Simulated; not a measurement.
# Ir2As4, a composed functional: a self-consistent calculation at fixed positions

Program: an electronic-structure code (development build), plane waves with its own PAW datasets. The cell is a known structure type with other elements put in, at an estimated volume. It was generated, and needn't be a real material.

## Input

Lengths are in Å, energies in eV and positions fractional. Keys for the starting density, mixing and convergence are left out.

```yaml
crystal:
  lattice:
    - [0.0, 3.95440888, 3.95440888]
    - [3.95440888, 0.0, 3.95440888]
    - [3.95440888, 3.95440888, 0.0]
  atoms:
    - { symbol: Ir, position: [0.0, 0.0, 0.0] }
    - { symbol: Ir, position: [0.25, 0.25, 0.25] }
    - { symbol: As, position: [0.625, 0.625, 0.625] }
    - { symbol: As, position: [0.125, 0.625, 0.625] }
    - { symbol: As, position: [0.625, 0.625, 0.125] }
    - { symbol: As, position: [0.625, 0.125, 0.625] }
kpoints:
  mp_grid: { grid: [4, 4, 4], shift: [0.0, 0.0, 0.0] }
magnetization:
  spin_polarized: false
scf:
  occupations: { method: fermi_dirac }
  lower_state_search: "off"
hamiltonian:
  pseudopotentials: { kind: paw }
  xc: { exchange: r2scan, correlation: pbesol }
basis:
  ecutwfc: 500
```

## Result

- Free energy: -43395.3873 eV per cell, -7232.5645 eV per atom (its zero depends on the PAW datasets)
- Energy extrapolated to zero smearing: -43395.3046 eV per cell
- Valence electrons: 94
- k-points at the start of the run: 8
- Spin: not polarised

Electrons near each atom are the smooth valence density's integral over a sphere (radii in Å: Ir 1.40, As 1.40). The spheres may overlap, only waves up to 11 Å⁻¹ are summed, and the values aren't ionic charges.

| Atom | Electrons |
|---|---|
| Ir 1 | 15.46 |
| Ir 2 | 15.46 |
| As 3 | 13.79 |
| As 4 | 13.79 |
| As 5 | 13.79 |
| As 6 | 13.79 |

Long-wave Fourier components of the smooth valence density, as its integral over the cell times exp(-iG·r), in electrons:

| h k l | d, Å | Re | Im |
|---|---|---|---|
| 0 0 1 | 4.566 | -4.00 | 4.00 |
| 0 1 0 | 4.566 | -4.00 | 4.00 |
| 1 0 0 | 4.566 | -4.00 | 4.00 |
| 1 1 1 | 4.566 | -4.00 | -4.00 |
| 1 1 2 | 2.796 | 18.5 | 0.00 |
| 1 2 1 | 2.796 | 18.5 | 0.00 |
| 1 -1 0 | 2.796 | 18.5 | 0.00 |
| 2 1 1 | 2.796 | 18.5 | 0.00 |
| 0 1 -1 | 2.796 | 18.5 | 0.00 |
| 1 0 -1 | 2.796 | 18.5 | 0.00 |
| 0 1 2 | 2.385 | 19.4 | 19.4 |
| 0 2 1 | 2.385 | 19.4 | 19.4 |
| 1 0 2 | 2.385 | 19.4 | 19.4 |
| 1 2 0 | 2.385 | 19.4 | 19.4 |

This state isn't known to be the ground state.
